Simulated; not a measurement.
# K, CAM-B3LYP: a self-consistent calculation at fixed positions

Program: an electronic-structure code (development build), plane waves with its own PAW datasets. The system is an isolated atom, molecule or cluster in a periodic box.

## Input

Lengths are in Å, energies in eV and positions fractional. Keys for the starting density, mixing and convergence are left out.

```yaml
crystal:
  lattice:
    - [10.466425, 0.0, 0.0]
    - [0.0, 10.466425, 0.0]
    - [0.0, 0.0, 10.466425]
  atoms:
    - { symbol: K, position: [0.5, 0.5, 0.5], spin: 1.0 }
kpoints:
  mp_grid: { grid: [1, 1, 1], shift: [0, 0, 0] }
magnetization:
  spin_polarized: true
scf:
  occupations: { method: fermi_dirac }
hamiltonian:
  pseudopotentials: { kind: paw }
  xc: cam_b3lyp
basis:
  ecutwfc: 420
```

## Result

- Free energy: -1543.4934 eV per cell, -1543.4934 eV per atom (its zero depends on the PAW datasets)
- Energy extrapolated to zero smearing: -1543.4934 eV per cell
- Valence electrons: 9
- k-points at the start of the run: 1
- Spin: collinear
- Total spin moment of the cell: about 1.0 μB

Electrons near each atom are the smooth valence density's integral over a sphere (radii in Å: K 1.40). The spheres may overlap, only waves up to 11 Å⁻¹ are summed, and the values aren't ionic charges. The spin moments are the program's own, from other spheres that don't overlap.

| Atom | Electrons | Spin moment, μB |
|---|---|---|
| K 1 | 7.78 | 0.94 |

Long-wave Fourier components of the smooth valence density, as its integral over the cell times exp(-iG·r), in electrons:

| h k l | d, Å | Re | Im |
|---|---|---|---|
| 0 0 1 | 10.466 | -8.30 | 0.00 |
| 0 1 0 | 10.466 | -8.30 | 0.00 |
| 1 0 0 | 10.466 | -8.30 | 0.00 |
| 0 1 1 | 7.401 | 7.77 | 0.00 |
| 0 1 -1 | 7.401 | 7.77 | 0.00 |
| 1 0 1 | 7.401 | 7.77 | 0.00 |
| 1 0 -1 | 7.401 | 7.77 | 0.00 |
| 1 1 0 | 7.401 | 7.77 | 0.00 |
| 1 -1 0 | 7.401 | 7.77 | 0.00 |
| 1 1 1 | 6.043 | -7.34 | 0.00 |
| 1 1 -1 | 6.043 | -7.34 | 0.00 |
| 1 -1 1 | 6.043 | -7.34 | 0.00 |
| 1 -1 -1 | 6.043 | -7.34 | 0.00 |
| 0 0 2 | 5.233 | 7.00 | 0.00 |

This state isn't known to be the ground state.
